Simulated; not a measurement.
# HgF, PBE: a self-consistent calculation at fixed positions

Program: an electronic-structure code (development build), plane waves with its own PAW datasets. The cell is a crystal's, with a point defect. It was generated, and needn't be a real material.

## Input

Lengths are in Å, energies in eV and positions fractional. Keys for the starting density, mixing and convergence are left out.

```yaml
crystal:
  lattice:
    - [0.091079, 2.624942, 2.552398]
    - [2.799658, -0.048424, 2.691902]
    - [2.828528, 2.793315, -0.077294]
  atoms:
    - { symbol: Hg, position: [0.995974, 0.008355, 0.003388] }
    - { symbol: F, position: [0.743981, 0.747565, 0.767986] }
kpoints:
  mp_grid: { grid: [6, 6, 6], shift: [0.5, 0.0, 0.5] }
magnetization:
  spin_polarized: false
scf:
  occupations: { method: fermi_dirac }
  lower_state_search: "off"
hamiltonian:
  pseudopotentials: { kind: paw }
  xc: pbe
basis:
  ecutwfc: 420
```

## Result

- Free energy: -14620.5564 eV per cell, -7310.2782 eV per atom (its zero depends on the PAW datasets)
- Energy extrapolated to zero smearing: -14620.5453 eV per cell
- Valence electrons: 27
- k-points at the start of the run: 108
- Spin: not polarised

Electrons near each atom are the smooth valence density's integral over a sphere (radii in Å: Hg 1.40, F 0.96). The spheres may overlap, only waves up to 11 Å⁻¹ are summed, and the values aren't ionic charges.

| Atom | Electrons |
|---|---|
| Hg 1 | 18.42 |
| F 2 | 6.65 |

Long-wave Fourier components of the smooth valence density, as its integral over the cell times exp(-iG·r), in electrons:

| h k l | d, Å | Re | Im |
|---|---|---|---|
| 0 0 1 | 3.244 | 13.9 | 5.31 |
| 0 1 0 | 3.203 | 13.0 | 4.92 |
| 1 1 1 | 3.120 | 12.6 | -6.16 |
| 1 0 0 | 2.986 | 12.3 | 5.74 |
| 0 1 1 | 2.766 | 6.45 | -0.38 |
| 1 0 1 | 2.725 | 6.36 | 0.44 |
| 1 1 0 | 2.654 | 6.15 | -0.56 |
| 1 1 2 | 1.986 | 11.6 | -1.21 |
| 0 1 -1 | 1.983 | 11.6 | 0.26 |
| 1 2 1 | 1.940 | 11.3 | -0.92 |
| 1 -1 0 | 1.899 | 10.9 | 0.64 |
| 1 0 -1 | 1.891 | 10.8 | 0.89 |
| 2 1 1 | 1.828 | 10.3 | -0.23 |
| 1 0 2 | 1.697 | 5.20 | -3.25 |

This state isn't known to be the ground state.
